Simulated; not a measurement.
# Cu2Zn, a composed functional: a self-consistent calculation at fixed positions

Program: an electronic-structure code (development build), plane waves with its own PAW datasets. The cell is a crystal's, with a point defect. It was generated, and needn't be a real material.

## Input

Lengths are in Å, energies in eV and positions fractional. Keys for the starting density, mixing and convergence are left out.

```yaml
crystal:
  lattice:
    - [2.925552, 0.150651, -2.962396]
    - [0.086218, 2.952777, -0.064433]
    - [3.03664, 0.021785, 3.073484]
  atoms:
    - { symbol: Cu, position: [0.002102, 0.017417, 0.987255] }
    - { symbol: Cu, position: [0.496917, 0.018721, 0.503553] }
    - { symbol: Zn, position: [0.992919, 0.510054, 0.500964] }
kpoints:
  mp_grid: { grid: [4, 6, 4], shift: [0.5, 0.5, 0.0] }
magnetization:
  spin_polarized: false
scf:
  occupations: { method: gaussian, width: 0.0242 }
  lower_state_search: "off"
hamiltonian:
  pseudopotentials: { kind: paw }
  xc: { exchange: slater, correlation: vwn5 }
basis:
  ecutwfc: 420
```

## Result

- Free energy: -16356.9150 eV per cell, -5452.3050 eV per atom (its zero depends on the PAW datasets)
- Energy extrapolated to zero smearing: -16356.9148 eV per cell
- Valence electrons: 50
- k-points at the start of the run: 48
- Spin: not polarised

Electrons near each atom are the smooth valence density's integral over a sphere (radii in Å: Cu 1.40, Zn 1.40). The spheres may overlap, only waves up to 11 Å⁻¹ are summed, and the values aren't ionic charges.

| Atom | Electrons |
|---|---|
| Cu 1 | 18.28 |
| Cu 2 | 18.33 |
| Zn 3 | 11.43 |

Long-wave Fourier components of the smooth valence density, as its integral over the cell times exp(-iG·r), in electrons:

| h k l | d, Å | Re | Im |
|---|---|---|---|
| 0 0 1 | 4.320 | -9.91 | 1.76 |
| 1 0 0 | 4.155 | 9.71 | -0.10 |
| 1 0 -1 | 3.014 | 20.6 | -1.19 |
| 1 0 1 | 2.976 | 20.6 | 0.61 |
| 0 1 0 | 2.947 | 20.3 | -2.74 |
| 1 1 0 | 2.490 | -7.47 | -0.19 |
| 0 1 1 | 2.447 | 7.46 | 0.94 |
| 0 1 -1 | 2.422 | 7.11 | -1.63 |
| 1 -1 0 | 2.326 | -6.97 | -1.27 |
| 0 0 2 | 2.160 | 30.7 | 1.30 |
| 1 1 1 | 2.159 | 30.7 | -2.13 |
| 1 1 -1 | 2.156 | 30.5 | -3.42 |
| 2 0 0 | 2.078 | 30.0 | 0.72 |
| 1 -1 -1 | 2.062 | 29.6 | 2.77 |

This state isn't known to be the ground state.
